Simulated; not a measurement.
# Rh3La, a composed functional: a self-consistent calculation at fixed positions

Program: an electronic-structure code (development build), plane waves with its own PAW datasets. The cell is a known structure type with other elements put in, at an estimated volume. It was generated, and needn't be a real material.

## Input

Lengths are in Å, energies in eV and positions fractional. Keys for the starting density, mixing and convergence are left out.

```yaml
crystal:
  lattice:
    - [4.113786, 0.0, 0.0]
    - [0.0, 4.113786, 0.0]
    - [0.0, 0.0, 4.113786]
  atoms:
    - { symbol: Rh, position: [0.0, 0.5, 0.5], spin: 1.0 }
    - { symbol: Rh, position: [0.5, 0.0, 0.5], spin: -1.0 }
    - { symbol: Rh, position: [0.5, 0.5, 0.0], spin: -1.0 }
    - { symbol: La, position: [0.0, 0.0, 0.0], spin: 0.0 }
kpoints:
  mp_grid: { grid: [5, 5, 5], shift: [0, 0, 0] }
magnetization:
  spin_polarized: true
scf:
  occupations: { method: fermi_dirac, width: 0.0278 }
hamiltonian:
  pseudopotentials: { kind: paw }
  xc: { exchange: pbesol, correlation: pbesol, exx: { coeff: 0.099 } }
basis:
  ecutwfc: 420
```

## Result

- Free energy: -25212.9243 eV per cell, -6303.2311 eV per atom (its zero depends on the PAW datasets)
- Energy extrapolated to zero smearing: -25212.9230 eV per cell
- Valence electrons: 62
- k-points at the start of the run: 18
- Spin: collinear
- Total spin moment of the cell: about -0.1 μB

Electrons near each atom are the smooth valence density's integral over a sphere (radii in Å: Rh 1.40, La 1.40). The spheres may overlap, only waves up to 11 Å⁻¹ are summed, and the values aren't ionic charges. The spin moments are the program's own, from other spheres that don't overlap.

| Atom | Electrons | Spin moment, μB |
|---|---|---|
| Rh 1 | 16.25 | -0.05 |
| Rh 2 | 16.25 | -0.05 |
| Rh 3 | 16.25 | -0.05 |
| La 4 | 8.53 | 0.00 |

Long-wave Fourier components of the smooth valence density, as the integral over the cell of the density times exp(-iG·r), in electrons:

| h k l | d, Å | Re | Im |
|---|---|---|---|
| 0 0 1 | 4.114 | -6.94 | 0.00 |
| 0 1 0 | 4.114 | -6.94 | 0.00 |
| 1 0 0 | 4.114 | -6.94 | 0.00 |
| 0 1 1 | 2.909 | -6.63 | 0.00 |
| 0 1 -1 | 2.909 | -6.63 | 0.00 |
| 1 0 1 | 2.909 | -6.63 | 0.00 |
| 1 0 -1 | 2.909 | -6.63 | 0.00 |
| 1 1 0 | 2.909 | -6.63 | 0.00 |
| 1 -1 0 | 2.909 | -6.63 | 0.00 |
| 1 1 1 | 2.375 | 27.7 | 0.00 |
| 1 1 -1 | 2.375 | 27.7 | 0.00 |
| 1 -1 1 | 2.375 | 27.7 | 0.00 |
| 1 -1 -1 | 2.375 | 27.7 | 0.00 |
| 0 0 2 | 2.057 | 22.4 | 0.00 |

This state isn't known to be the ground state.
